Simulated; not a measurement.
# O10V4, r2SCAN: a self-consistent calculation at fixed positions

Program: an electronic-structure code (development build), plane waves with its own PAW datasets. The cell is strained, with displaced atoms. It was generated, and needn't be a real material.

## Input

Lengths are in Å, energies in eV and positions fractional. Keys for the starting density, mixing and convergence are left out.

```yaml
crystal:
  lattice:
    - [11.56487714, -0.42848276, -0.25324475]
    - [-0.13210744, 3.57816278, 0.03949655]
    - [-0.09569912, 0.04840974, 4.27395412]
  atoms:
    - { symbol: O, position: [0.31395504, 0.99671716, 0.99757706] }
    - { symbol: O, position: [0.68692436, 0.98283652, 0.99769041] }
    - { symbol: O, position: [0.81819365, 0.47938245, 0.01009199] }
    - { symbol: O, position: [0.18363376, 0.49338944, 0.99853851] }
    - { symbol: O, position: [0.00559843, 0.98677694, 0.02852503] }
    - { symbol: O, position: [0.50006187, 0.49962127, 0.98938314] }
    - { symbol: O, position: [0.150111, 0.99969242, 0.45601813] }
    - { symbol: O, position: [0.84714347, 0.00175531, 0.45969555] }
    - { symbol: O, position: [0.65244074, 0.50497195, 0.53539325] }
    - { symbol: O, position: [0.3507866, 0.49041763, 0.53801105] }
    - { symbol: V, position: [0.15115036, 0.01460766, 0.09575728] }
    - { symbol: V, position: [0.8530089, 0.00240599, 0.09842086] }
    - { symbol: V, position: [0.64057105, 0.51254374, 0.91217831] }
    - { symbol: V, position: [0.35060542, 0.51395415, 0.89274475] }
kpoints:
  mp_grid: { grid: [2, 5, 4], shift: [0.0, 0.0, 0.0] }
magnetization:
  spin_polarized: false
scf:
  occupations: { method: fermi_dirac }
  lower_state_search: "off"
hamiltonian:
  pseudopotentials: { kind: paw }
  xc: r2scan
basis:
  ecutwfc: 500
```

## Result

- Free energy: -17361.3403 eV per cell, -1240.0957 eV per atom (its zero depends on the PAW datasets)
- Energy extrapolated to zero smearing: -17361.3402 eV per cell
- Valence electrons: 112
- k-points at the start of the run: 22
- Spin: not polarised

Electrons near each atom are the smooth valence density's integral over a sphere (radii in Å: O 0.95, V 1.40). The spheres may overlap, only waves up to 11 Å⁻¹ are summed, and the values aren't ionic charges.

| Atom | Electrons |
|---|---|
| O 1 | 5.81 |
| O 2 | 5.82 |
| O 3 | 5.79 |
| O 4 | 5.82 |
| O 5 | 5.82 |
| O 6 | 5.87 |
| O 7 | 5.81 |
| O 8 | 5.77 |
| O 9 | 5.67 |
| O 10 | 5.82 |
| V 11 | 15.01 |
| V 12 | 14.55 |
| V 13 | 14.48 |
| V 14 | 14.64 |

Long-wave Fourier components of the smooth valence density, as its integral over the cell times exp(-iG·r), in electrons:

| h k l | d, Å | Re | Im |
|---|---|---|---|
| 1 0 0 | 11.533 | -0.25 | -0.69 |
| 2 0 0 | 5.766 | -23.3 | -0.46 |
| 0 0 1 | 4.270 | 43.2 | -1.04 |
| 1 0 -1 | 4.062 | -1.27 | 17.4 |
| 1 0 1 | 3.950 | 1.17 | -17.8 |
| 3 0 0 | 3.844 | -0.88 | 1.15 |
| 0 1 0 | 3.570 | 0.03 | 0.54 |
| 2 0 -1 | 3.505 | -5.01 | -1.10 |
| 1 -1 0 | 3.483 | 35.4 | 1.57 |
| 2 0 1 | 3.363 | -5.91 | -0.87 |
| 1 1 0 | 3.342 | 33.0 | -1.57 |
| 2 -1 0 | 3.140 | -1.72 | -0.50 |
| 2 1 0 | 2.941 | -0.81 | 0.40 |
| 3 0 -1 | 2.920 | -0.59 | -19.0 |

This state isn't known to be the ground state.
